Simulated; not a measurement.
# La2O6Ru2, r2SCAN: a self-consistent calculation at fixed positions

Program: an electronic-structure code (development build), plane waves with its own PAW datasets. The cell is a known structure type with other elements put in, at an estimated volume. It was generated, and needn't be a real material.

## Input

Lengths are in Å, energies in eV and positions fractional. Keys for the starting density, mixing and convergence are left out.

```yaml
crystal:
  lattice:
    - [5.382897, 0.0, 0.0]
    - [2.610498, 4.707536, 0.0]
    - [2.610498, 1.537395, 4.449416]
  atoms:
    - { symbol: La, position: [0.25, 0.25, 0.25] }
    - { symbol: La, position: [0.75, 0.75, 0.75] }
    - { symbol: O, position: [0.1978, 0.3021, 0.75] }
    - { symbol: O, position: [0.75, 0.1978, 0.3021] }
    - { symbol: O, position: [0.3021, 0.75, 0.1978] }
    - { symbol: O, position: [0.8022, 0.6979, 0.25] }
    - { symbol: O, position: [0.25, 0.8022, 0.6979] }
    - { symbol: O, position: [0.6979, 0.25, 0.8022] }
    - { symbol: Ru, position: [0.0, 0.0, 0.0] }
    - { symbol: Ru, position: [0.5, 0.5, 0.5] }
kpoints:
  mp_grid: { grid: [4, 4, 4], shift: [0.0, 0.0, 0.0] }
magnetization:
  spin_polarized: false
scf:
  occupations: { method: fermi_dirac, width: 0.0121 }
  lower_state_search: "off"
hamiltonian:
  pseudopotentials: { kind: paw }
  xc: r2scan
basis:
  ecutwfc: 500
```

## Result

- Free energy: -27728.9653 eV per cell, -2772.8965 eV per atom (its zero depends on the PAW datasets)
- Energy extrapolated to zero smearing: -27728.9625 eV per cell
- Valence electrons: 90
- k-points at the start of the run: 14
- Spin: not polarised

Electrons near each atom are the smooth valence density's integral over a sphere (radii in Å: La 1.40, O 0.95, Ru 1.40). The spheres may overlap, only waves up to 11 Å⁻¹ are summed, and the values aren't ionic charges.

| Atom | Electrons |
|---|---|
| La 1 | 8.22 |
| La 2 | 8.22 |
| O 3 | 5.86 |
| O 4 | 5.86 |
| O 5 | 5.86 |
| O 6 | 5.86 |
| O 7 | 5.86 |
| O 8 | 5.86 |
| Ru 9 | 16.36 |
| Ru 10 | 16.35 |

Long-wave Fourier components of the smooth valence density, as the integral over the cell of the density times exp(-iG·r), in electrons:

| h k l | d, Å | Re | Im |
|---|---|---|---|
| 0 1 1 | 3.834 | 20.7 | 0.00 |
| 1 1 0 | 3.834 | 20.7 | 0.00 |
| 1 0 1 | 3.834 | 20.7 | 0.00 |
| 1 0 -1 | 2.732 | 14.9 | 0.00 |
| 0 1 -1 | 2.732 | 14.9 | 0.00 |
| 1 -1 0 | 2.732 | 14.9 | 0.00 |
| 2 1 1 | 2.691 | 16.3 | 0.00 |
| 1 1 2 | 2.691 | 16.3 | 0.00 |
| 1 2 1 | 2.691 | 16.3 | 0.00 |
| 0 1 2 | 2.315 | 9.20 | 0.00 |
| 0 2 1 | 2.315 | -9.22 | 0.00 |
| 1 0 2 | 2.315 | -9.22 | 0.00 |
| 1 2 0 | 2.315 | 9.20 | 0.00 |
| 2 0 1 | 2.315 | 9.20 | 0.00 |

This state isn't known to be the ground state.
